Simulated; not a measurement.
# O8Dy2Cr2, PBE: a self-consistent calculation at fixed positions

Program: an electronic-structure code (development build), plane waves with its own PAW datasets. The cell is strained, with displaced atoms. It was generated, and needn't be a real material.

## Input

Lengths are in Å, energies in eV and positions fractional. Keys for the starting density, mixing and convergence are left out.

```yaml
crystal:
  lattice:
    - [-3.615381, 3.433217, 3.103947]
    - [3.492144, -3.560277, 3.107124]
    - [3.699951, 3.645548, -3.248155]
  atoms:
    - { symbol: O, position: [0.795814, 0.351577, 0.061808] }
    - { symbol: O, position: [0.780765, 0.729029, 0.440532] }
    - { symbol: O, position: [0.210565, 0.265929, 0.54645] }
    - { symbol: O, position: [0.206667, 0.646544, 0.936535] }
    - { symbol: Dy, position: [0.121396, 0.871785, 0.248276] }
    - { symbol: Dy, position: [0.875055, 0.121595, 0.753282] }
    - { symbol: O, position: [0.632851, 0.186496, 0.45368] }
    - { symbol: O, position: [0.240011, 0.188394, 0.053893] }
    - { symbol: O, position: [0.370298, 0.819095, 0.55964] }
    - { symbol: O, position: [0.752748, 0.808899, 0.946078] }
    - { symbol: Cr, position: [0.623135, 0.373284, 0.251854] }
    - { symbol: Cr, position: [0.370369, 0.61903, 0.748504] }
kpoints:
  mp_grid: { grid: [4, 4, 4], shift: [0.5, 0.0, 0.5] }
magnetization:
  spin_polarized: false
scf:
  occupations: { method: fermi_dirac }
  lower_state_search: "off"
hamiltonian:
  pseudopotentials: { kind: paw }
  xc: pbe
basis:
  ecutwfc: 420
```

## Result

- Free energy: -32507.3577 eV per cell, -2708.9465 eV per atom (its zero depends on the PAW datasets)
- Energy extrapolated to zero smearing: -32506.5881 eV per cell
- Valence electrons: 116
- k-points at the start of the run: 32
- Spin: not polarised

Electrons near each atom are the smooth valence density's integral over a sphere (radii in Å: O 0.95, Dy 1.40, Cr 1.40). The spheres may overlap, only waves up to 11 Å⁻¹ are summed, and the values aren't ionic charges.

| Atom | Electrons |
|---|---|
| O 1 | 5.65 |
| O 2 | 5.70 |
| O 3 | 5.70 |
| O 4 | 5.67 |
| Dy 5 | 18.05 |
| Dy 6 | 18.08 |
| O 7 | 5.63 |
| O 8 | 5.68 |
| O 9 | 5.64 |
| O 10 | 5.68 |
| Cr 11 | 15.18 |
| Cr 12 | 15.35 |

Long-wave Fourier components of the smooth valence density, as the integral over the cell of the density times exp(-iG·r), in electrons:

| h k l | d, Å | Re | Im |
|---|---|---|---|
| 0 0 1 | 5.099 | 0.02 | 0.06 |
| 1 -1 0 | 4.985 | 0.51 | 0.32 |
| 1 0 -1 | 4.789 | 8.16 | 0.36 |
| 0 1 -1 | 4.760 | -4.99 | -0.08 |
| 0 1 0 | 4.609 | 6.87 | -0.04 |
| 1 0 0 | 4.574 | 5.22 | 0.06 |
| 1 -1 -1 | 3.593 | 53.4 | 0.80 |
| 1 -1 1 | 3.537 | -52.2 | -0.08 |
| 1 1 -1 | 3.102 | 3.62 | -0.33 |
| 1 0 -2 | 2.932 | 3.29 | -0.28 |
| 0 1 -2 | 2.909 | 5.88 | -0.62 |
| 2 -1 -1 | 2.845 | -3.46 | -0.44 |
| 1 -2 1 | 2.827 | 6.37 | 0.30 |
| 1 -2 0 | 2.808 | 3.72 | 0.07 |

This state isn't known to be the ground state. Spin polarisation was switched off, and a magnetic state may lie much lower.
